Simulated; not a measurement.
# AgNLi3, Hartree-Fock: a self-consistent calculation at fixed positions

Program: an electronic-structure code (development build), plane waves with its own PAW datasets. The cell is a known structure type with other elements put in, at an estimated volume. It was generated, and needn't be a real material.

## Input

Lengths are in Å, energies in eV and positions fractional. Keys for the starting density, mixing and convergence are left out.

```yaml
crystal:
  lattice:
    - [3.995283, 0.0, 0.0]
    - [0.0, 3.995283, 0.0]
    - [0.0, 0.0, 3.995283]
  atoms:
    - { symbol: Ag, position: [0.0, 0.0, 0.0] }
    - { symbol: "N", position: [0.5, 0.5, 0.5] }
    - { symbol: Li, position: [0.0, 0.5, 0.5] }
    - { symbol: Li, position: [0.5, 0.0, 0.5] }
    - { symbol: Li, position: [0.5, 0.5, 0.0] }
kpoints:
  mp_grid: { grid: [3, 3, 3], shift: [0, 0, 0] }
magnetization:
  spin_polarized: false
scf:
  occupations: { method: gaussian, width: 0.0201 }
hamiltonian:
  pseudopotentials: { kind: paw }
  xc: hf
basis:
  ecutwfc: 420
```

## Result

The hybrid ran on the mesh above. Its free energy and density were then corrected to a 5×5×5 mesh, by adding the change that a PBE run showed between the two meshes.

- Free energy: -8518.4232 eV per cell, -1703.6846 eV per atom (its zero depends on the PAW datasets)
- Valence electrons: 33
- k-points at the start of the run: 4
- Spin: not polarised

Electrons near each atom are the smooth valence density's integral over a sphere (radii in Å: Ag 1.40, N 1.02, Li 1.40). The spheres may overlap, only waves up to 11 Å⁻¹ are summed, and the values aren't ionic charges.

| Atom | Electrons |
|---|---|
| Ag 1 | 17.99 |
| N 2 | 4.76 |
| Li 3 | 3.28 |
| Li 4 | 3.28 |
| Li 5 | 3.28 |

Long-wave Fourier components of the smooth valence density, as its integral over the cell times exp(-iG·r), in electrons:

| h k l | d, Å | Re | Im |
|---|---|---|---|
| 0 0 1 | 3.995 | 8.33 | 0.00 |
| 0 1 0 | 3.995 | 8.33 | 0.00 |
| 1 0 0 | 3.995 | 8.33 | 0.00 |
| 0 1 1 | 2.825 | 13.8 | 0.00 |
| 0 1 -1 | 2.825 | 13.8 | 0.00 |
| 1 0 1 | 2.825 | 13.8 | 0.00 |
| 1 0 -1 | 2.825 | 13.8 | 0.00 |
| 1 1 0 | 2.825 | 13.8 | 0.00 |
| 1 -1 0 | 2.825 | 13.8 | 0.00 |
| 1 1 1 | 2.307 | 12.5 | 0.00 |
| 1 1 -1 | 2.307 | 12.5 | 0.00 |
| 1 -1 1 | 2.307 | 12.5 | 0.00 |
| 1 -1 -1 | 2.307 | 12.5 | 0.00 |
| 0 0 2 | 1.998 | 14.9 | 0.00 |

This state isn't known to be the ground state.
